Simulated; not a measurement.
# Ni5Lu, r2SCAN: a self-consistent calculation at fixed positions

Program: an electronic-structure code (development build), plane waves with its own PAW datasets. The cell is a known structure type with other elements put in, at an estimated volume. It was generated, and needn't be a real material.

## Input

Lengths are in Å, energies in eV and positions fractional. Keys for the starting density, mixing and convergence are left out.

```yaml
crystal:
  lattice:
    - [2.318046, 4.014973, 0.0]
    - [-2.318046, 4.014973, 0.0]
    - [0.0, 0.0, 3.829613]
  atoms:
    - { symbol: Ni, position: [0.3333, 0.3334, 0.0] }
    - { symbol: Ni, position: [0.6666, 0.6667, 0.0] }
    - { symbol: Ni, position: [0.5, 0.5, 0.5] }
    - { symbol: Ni, position: [0.5, 0.0, 0.5] }
    - { symbol: Ni, position: [0.0, 0.5, 0.5] }
    - { symbol: Lu, position: [0.0, 0.0, 0.0] }
kpoints:
  mp_grid: { grid: [5, 5, 5], shift: [0.0, 0.0, 0.0] }
magnetization:
  spin_polarized: false
scf:
  occupations: { method: fermi_dirac }
  lower_state_search: "off"
hamiltonian:
  pseudopotentials: { kind: paw }
  xc: r2scan
basis:
  ecutwfc: 500
```

## Result

- Free energy: -43971.6436 eV per cell, -7328.6073 eV per atom (its zero depends on the PAW datasets)
- Energy extrapolated to zero smearing: -43971.5236 eV per cell
- Valence electrons: 115
- k-points at the start of the run: 27
- Spin: not polarised

Electrons near each atom are the smooth valence density's integral over a sphere (radii in Å: Ni 1.38, Lu 1.40). The spheres may overlap, only waves up to 11 Å⁻¹ are summed, and the values aren't ionic charges.

| Atom | Electrons |
|---|---|
| Ni 1 | 18.30 |
| Ni 2 | 18.30 |
| Ni 3 | 18.26 |
| Ni 4 | 18.26 |
| Ni 5 | 18.26 |
| Lu 6 | 23.12 |

Long-wave Fourier components of the smooth valence density, as its integral over the cell times exp(-iG·r), in electrons:

| h k l | d, Å | Re | Im |
|---|---|---|---|
| 0 1 0 | 4.015 | -10.7 | 0.00 |
| 1 0 0 | 4.015 | -10.7 | 0.00 |
| 1 1 0 | 4.015 | -10.7 | 0.00 |
| 0 0 1 | 3.830 | 4.49 | 0.00 |
| 0 1 1 | 2.771 | 16.4 | 0.00 |
| 0 1 -1 | 2.771 | 16.4 | 0.00 |
| 1 0 1 | 2.771 | 16.4 | 0.00 |
| 1 0 -1 | 2.771 | 16.4 | 0.00 |
| 1 1 1 | 2.771 | 16.4 | 0.00 |
| 1 1 -1 | 2.771 | 16.4 | 0.00 |
| 1 -1 0 | 2.318 | 26.0 | 0.01 |
| 1 2 0 | 2.318 | 26.0 | -0.01 |
| 2 1 0 | 2.318 | 26.0 | 0.01 |
| 0 2 0 | 2.007 | 33.5 | 0.01 |

This state isn't known to be the ground state.
